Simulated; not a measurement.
# AuO6TeTa2, r2SCAN: a self-consistent calculation at fixed positions

Program: an electronic-structure code (development build), plane waves with its own PAW datasets. The cell is a known structure type with other elements put in, at an estimated volume. It was generated, and needn't be a real material.

## Input

Lengths are in Å, energies in eV and positions fractional. Keys for the starting density, mixing and convergence are left out.

```yaml
crystal:
  lattice:
    - [0.0, 5.212385, 0.0]
    - [5.212385, 0.0, 0.0]
    - [2.606192, 2.606192, -4.029172]
  atoms:
    - { symbol: Au, position: [0.0, 0.0, 0.0] }
    - { symbol: O, position: [0.244, 0.263, 0.0] }
    - { symbol: O, position: [0.263, 0.756, 0.0] }
    - { symbol: O, position: [0.756, 0.737, 0.0] }
    - { symbol: O, position: [0.737, 0.244, 0.0] }
    - { symbol: Te, position: [0.5, 0.5, 0.0] }
    - { symbol: O, position: [0.281, 0.281, 0.438] }
    - { symbol: O, position: [0.719, 0.719, 0.562] }
    - { symbol: Ta, position: [0.75, 0.25, 0.5] }
    - { symbol: Ta, position: [0.25, 0.75, 0.5] }
kpoints:
  mp_grid: { grid: [4, 4, 5], shift: [0.0, 0.0, 0.0] }
magnetization:
  spin_polarized: false
scf:
  occupations: { method: fermi_dirac }
  lower_state_search: "off"
hamiltonian:
  pseudopotentials: { kind: paw }
  xc: r2scan
basis:
  ecutwfc: 500
```

## Result

- Free energy: -43435.0967 eV per cell, -4343.5097 eV per atom (its zero depends on the PAW datasets)
- Energy extrapolated to zero smearing: -43434.9134 eV per cell
- Valence electrons: 97
- k-points at the start of the run: 42
- Spin: not polarised

Electrons near each atom are the smooth valence density's integral over a sphere (radii in Å: Au 1.40, O 0.95, Te 1.40, Ta 1.40). The spheres may overlap, only waves up to 11 Å⁻¹ are summed, and the values aren't ionic charges.

| Atom | Electrons |
|---|---|
| Au 1 | 19.22 |
| O 2 | 5.98 |
| O 3 | 5.98 |
| O 4 | 5.98 |
| O 5 | 5.98 |
| Te 6 | 17.00 |
| O 7 | 5.91 |
| O 8 | 5.91 |
| Ta 9 | 10.82 |
| Ta 10 | 10.82 |

Long-wave Fourier components of the smooth valence density, as its integral over the cell times exp(-iG·r), in electrons:

| h k l | d, Å | Re | Im |
|---|---|---|---|
| 0 1 0 | 4.377 | 0.53 | 0.00 |
| 1 0 0 | 4.377 | 0.53 | 0.00 |
| 0 1 1 | 4.377 | 0.53 | 0.00 |
| 1 0 1 | 4.377 | 0.53 | 0.00 |
| 0 0 1 | 4.029 | 19.3 | 0.00 |
| 1 1 1 | 3.686 | 18.1 | 0.00 |
| 1 -1 0 | 3.686 | 18.1 | 0.00 |
| 1 1 0 | 2.720 | 22.9 | 0.00 |
| 1 -1 1 | 2.720 | 22.9 | 0.00 |
| 1 -1 -1 | 2.720 | 22.9 | 0.00 |
| 1 1 2 | 2.720 | 22.9 | 0.00 |
| 0 2 1 | 2.606 | 21.3 | 0.00 |
| 2 0 1 | 2.606 | 21.3 | 0.00 |
| 0 1 -1 | 2.388 | 5.53 | 0.00 |

This state isn't known to be the ground state.
